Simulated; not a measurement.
# Cd4P6Br2, r2SCAN +U: a self-consistent calculation at fixed positions

Program: an electronic-structure code (development build), plane waves with its own PAW datasets. The cell is strained, with displaced atoms. It was generated, and needn't be a real material.

## Input

Lengths are in Å, energies in eV and positions fractional. Keys for the starting density, mixing and convergence are left out.

```yaml
crystal:
  lattice:
    - [3.931323, 4.539155, -0.06287]
    - [4.043069, -4.63847, -0.065013]
    - [1.44735, -0.018313, -7.396884]
  atoms:
    - { symbol: Cd, position: [0.152406, 0.840656, 0.018171] }
    - { symbol: Cd, position: [0.850977, 0.148491, 0.504444] }
    - { symbol: Cd, position: [0.652855, 0.357468, 0.928553] }
    - { symbol: Cd, position: [0.34446, 0.664724, 0.406372] }
    - { symbol: P, position: [0.148534, 0.086613, 0.687914] }
    - { symbol: P, position: [0.09237, 0.157625, 0.185527] }
    - { symbol: P, position: [0.028949, 0.43528, 0.99437] }
    - { symbol: P, position: [0.456117, 0.047145, 0.506888] }
    - { symbol: P, position: [0.401031, 0.334292, 0.211265] }
    - { symbol: P, position: [0.34253, 0.432076, 0.701933] }
    - { symbol: Br, position: [0.619274, 0.877654, 0.925134] }
    - { symbol: Br, position: [0.883063, 0.63855, 0.442718] }
kpoints:
  mp_grid: { grid: [3, 3, 3], shift: [0.5, 0.0, 0.0] }
magnetization:
  spin_polarized: false
scf:
  occupations: { method: fermi_dirac }
  lower_state_search: "off"
hamiltonian:
  pseudopotentials: { kind: paw }
  xc: r2scan
  hubbard:
    projectors: all-electron-ortho-atomic
    sites: [{ species: Cd, l: d, u_eff: 6.27 }]
basis:
  ecutwfc: 500
```

## Result

- Free energy: -43215.3154 eV per cell, -3601.2763 eV per atom (its zero depends on the PAW datasets)
- Energy extrapolated to zero smearing: -43215.3150 eV per cell
- Valence electrons: 124
- k-points at the start of the run: 14
- Spin: not polarised

Electrons near each atom are the smooth valence density's integral over a sphere (radii in Å: Cd 1.40, P 1.39, Br 1.40). The spheres may overlap, only waves up to 11 Å⁻¹ are summed, and the values aren't ionic charges.

| Atom | Electrons |
|---|---|
| Cd 1 | 18.76 |
| Cd 2 | 18.88 |
| Cd 3 | 18.87 |
| Cd 4 | 18.78 |
| P 5 | 4.68 |
| P 6 | 4.93 |
| P 7 | 4.62 |
| P 8 | 4.58 |
| P 9 | 4.69 |
| P 10 | 4.40 |
| Br 11 | 6.10 |
| Br 12 | 6.11 |

Eigenvalues of the Hubbard occupation matrices (for one spin):

- Cd 1 4d: 0.99 1.00 1.00 1.00 1.00
- Cd 2 4d: 0.99 1.00 1.00 1.00 1.00
- Cd 3 4d: 0.99 0.99 1.00 1.00 1.00
- Cd 4 4d: 0.99 1.00 1.00 1.00 1.00

Long-wave Fourier components of the smooth valence density, as its integral over the cell times exp(-iG·r), in electrons:

| h k l | d, Å | Re | Im |
|---|---|---|---|
| 0 0 1 | 7.373 | 0.71 | -2.92 |
| 0 1 0 | 6.015 | 0.46 | -2.45 |
| 1 0 0 | 5.873 | 1.00 | -5.10 |
| 0 1 1 | 5.075 | 9.92 | 4.14 |
| 1 0 1 | 4.990 | -15.7 | -4.99 |
| 1 -1 0 | 4.588 | -16.7 | 0.08 |
| 0 1 -1 | 4.333 | -15.8 | 0.36 |
| 1 0 -1 | 4.279 | 12.6 | 0.12 |
| 1 1 0 | 3.900 | 48.7 | -1.22 |
| 1 -1 1 | 3.895 | 8.33 | -41.7 |
| 1 -1 -1 | 3.895 | -8.40 | -45.4 |
| 1 1 1 | 3.788 | 1.24 | -3.88 |
| 0 0 2 | 3.686 | 47.5 | 21.1 |
| 0 1 2 | 3.394 | 0.28 | -12.0 |

This state isn't known to be the ground state.
